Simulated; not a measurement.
# As4Ge2Cd2, RPBE: a self-consistent calculation at fixed positions

Program: an electronic-structure code (development build), plane waves with its own PAW datasets. The cell is a known structure type with other elements put in, then strained and with its atoms displaced. It was generated, and needn't be a real material.

## Input

Lengths are in Å, energies in eV and positions fractional. Keys for the starting density, mixing and convergence are left out.

```yaml
crystal:
  lattice:
    - [-0.048856, 6.099871, -0.000287]
    - [6.129463, -0.048856, -0.034215]
    - [3.073945, 3.02579, -6.036646]
  atoms:
    - { symbol: As, position: [0.379923, 0.418481, 0.733015] }
    - { symbol: As, position: [0.57595, 0.147691, 0.266644] }
    - { symbol: As, position: [0.874652, 0.834298, 0.788506] }
    - { symbol: As, position: [0.153758, 0.671434, 0.243225] }
    - { symbol: Ge, position: [0.550418, 0.512573, 0.983775] }
    - { symbol: Ge, position: [0.25342, 0.745182, 0.532028] }
    - { symbol: Cd, position: [0.982873, 0.994656, 0.986838] }
    - { symbol: Cd, position: [0.715208, 0.206847, 0.545173] }
kpoints:
  mp_grid: { grid: [4, 4, 3], shift: [0.0, 0.5, 0.0] }
magnetization:
  spin_polarized: false
scf:
  occupations: { method: fermi_dirac }
  lower_state_search: "off"
hamiltonian:
  pseudopotentials: { kind: paw }
  xc: rpbe
basis:
  ecutwfc: 420
```

## Result

- Free energy: -44573.8048 eV per cell, -5571.7256 eV per atom (its zero depends on the PAW datasets)
- Energy extrapolated to zero smearing: -44573.7923 eV per cell
- Valence electrons: 128
- k-points at the start of the run: 24
- Spin: not polarised

Electrons near each atom are the smooth valence density's integral over a sphere (radii in Å: As 1.40, Ge 1.40, Cd 1.40). The spheres may overlap, only waves up to 11 Å⁻¹ are summed, and the values aren't ionic charges.

| Atom | Electrons |
|---|---|
| As 1 | 14.05 |
| As 2 | 14.04 |
| As 3 | 14.32 |
| As 4 | 13.83 |
| Ge 5 | 12.91 |
| Ge 6 | 12.91 |
| Cd 7 | 18.81 |
| Cd 8 | 18.69 |

Long-wave Fourier components of the smooth valence density, as its integral over the cell times exp(-iG·r), in electrons:

| h k l | d, Å | Re | Im |
|---|---|---|---|
| 0 0 1 | 6.019 | 1.78 | 9.69 |
| 0 1 1 | 5.486 | 1.56 | 5.63 |
| 1 0 1 | 5.441 | 6.63 | 6.00 |
| 1 0 0 | 5.440 | -2.74 | 6.03 |
| 0 1 0 | 5.437 | 6.40 | 2.82 |
| 1 -1 0 | 4.358 | 0.22 | -6.77 |
| 1 1 1 | 4.289 | -1.26 | -2.96 |
| 1 -1 -1 | 3.543 | 57.4 | -41.2 |
| 1 -1 1 | 3.517 | 45.0 | 35.0 |
| 1 1 2 | 3.506 | 40.5 | -45.7 |
| 1 1 0 | 3.480 | 51.1 | 46.8 |
| 0 1 2 | 3.374 | 3.80 | -0.55 |
| 1 0 2 | 3.353 | 1.82 | 16.4 |
| 1 0 -1 | 3.352 | 18.1 | 0.55 |

This state isn't known to be the ground state.
